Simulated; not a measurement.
# Cd2F2Se6, BLYP: a self-consistent calculation at fixed positions

Program: an electronic-structure code (development build), plane waves with its own PAW datasets. The cell is a known structure type with other elements put in, at an estimated volume. It was generated, and needn't be a real material.

## Input

Lengths are in Å, energies in eV and positions fractional. Keys for the starting density, mixing and convergence are left out.

```yaml
crystal:
  lattice:
    - [3.16598, 5.483636, 0.0]
    - [-3.16598, 5.483636, 0.0]
    - [-3.16598, 1.827875, 6.60936]
  atoms:
    - { symbol: Cd, position: [0.3291, 0.3418, 0.9873] }
    - { symbol: Cd, position: [0.67128, 0.65744, 0.01394] }
    - { symbol: F, position: [0.0567, 0.8866, 0.17] }
    - { symbol: F, position: [0.9424, 0.1152, 0.8271] }
    - { symbol: Se, position: [0.7651, 0.1362, 0.2603] }
    - { symbol: Se, position: [0.0987, 0.5048, 0.2603] }
    - { symbol: Se, position: [0.3965, 0.8384, 0.2603] }
    - { symbol: Se, position: [0.2303, 0.8648, 0.7413] }
    - { symbol: Se, position: [0.9049, 0.489, 0.7413] }
    - { symbol: Se, position: [0.6061, 0.1636, 0.7413] }
kpoints:
  mp_grid: { grid: [4, 4, 3], shift: [0.0, 0.5, 0.0] }
magnetization:
  spin_polarized: false
scf:
  occupations: { method: fermi_dirac }
  lower_state_search: "off"
hamiltonian:
  pseudopotentials: { kind: paw }
  xc: blyp
basis:
  ecutwfc: 420
```

## Result

- Free energy: -51035.2522 eV per cell, -5103.5252 eV per atom (its zero depends on the PAW datasets)
- Energy extrapolated to zero smearing: -51035.1092 eV per cell
- Valence electrons: 150
- k-points at the start of the run: 24
- Spin: not polarised

Electrons near each atom are the smooth valence density's integral over a sphere (radii in Å: Cd 1.40, F 0.96, Se 1.40). The spheres may overlap, only waves up to 11 Å⁻¹ are summed, and the values aren't ionic charges.

| Atom | Electrons |
|---|---|
| Cd 1 | 18.74 |
| Cd 2 | 18.73 |
| F 3 | 6.66 |
| F 4 | 6.68 |
| Se 5 | 14.80 |
| Se 6 | 14.80 |
| Se 7 | 14.80 |
| Se 8 | 14.82 |
| Se 9 | 14.82 |
| Se 10 | 14.82 |

Long-wave Fourier components of the smooth valence density, as its integral over the cell times exp(-iG·r), in electrons:

| h k l | d, Å | Re | Im |
|---|---|---|---|
| 0 0 1 | 6.609 | 37.1 | -0.06 |
| 1 0 0 | 5.285 | -0.74 | 0.01 |
| 0 1 1 | 5.285 | -0.73 | 0.03 |
| 1 1 0 | 5.285 | -0.74 | -0.01 |
| 1 0 -1 | 4.798 | -4.15 | -0.77 |
| 0 1 0 | 4.798 | -4.14 | -0.76 |
| 1 1 1 | 4.798 | -4.15 | 0.77 |
| 1 1 -1 | 3.677 | -15.3 | -0.72 |
| 0 1 2 | 3.677 | -15.3 | 0.72 |
| 1 0 1 | 3.677 | -15.3 | 0.72 |
| 0 0 2 | 3.305 | -45.8 | 0.34 |
| 0 1 -1 | 3.213 | -23.2 | 0.00 |
| 1 0 -2 | 3.213 | -23.2 | -0.01 |
| 1 1 2 | 3.213 | -23.2 | 0.01 |

This state isn't known to be the ground state.
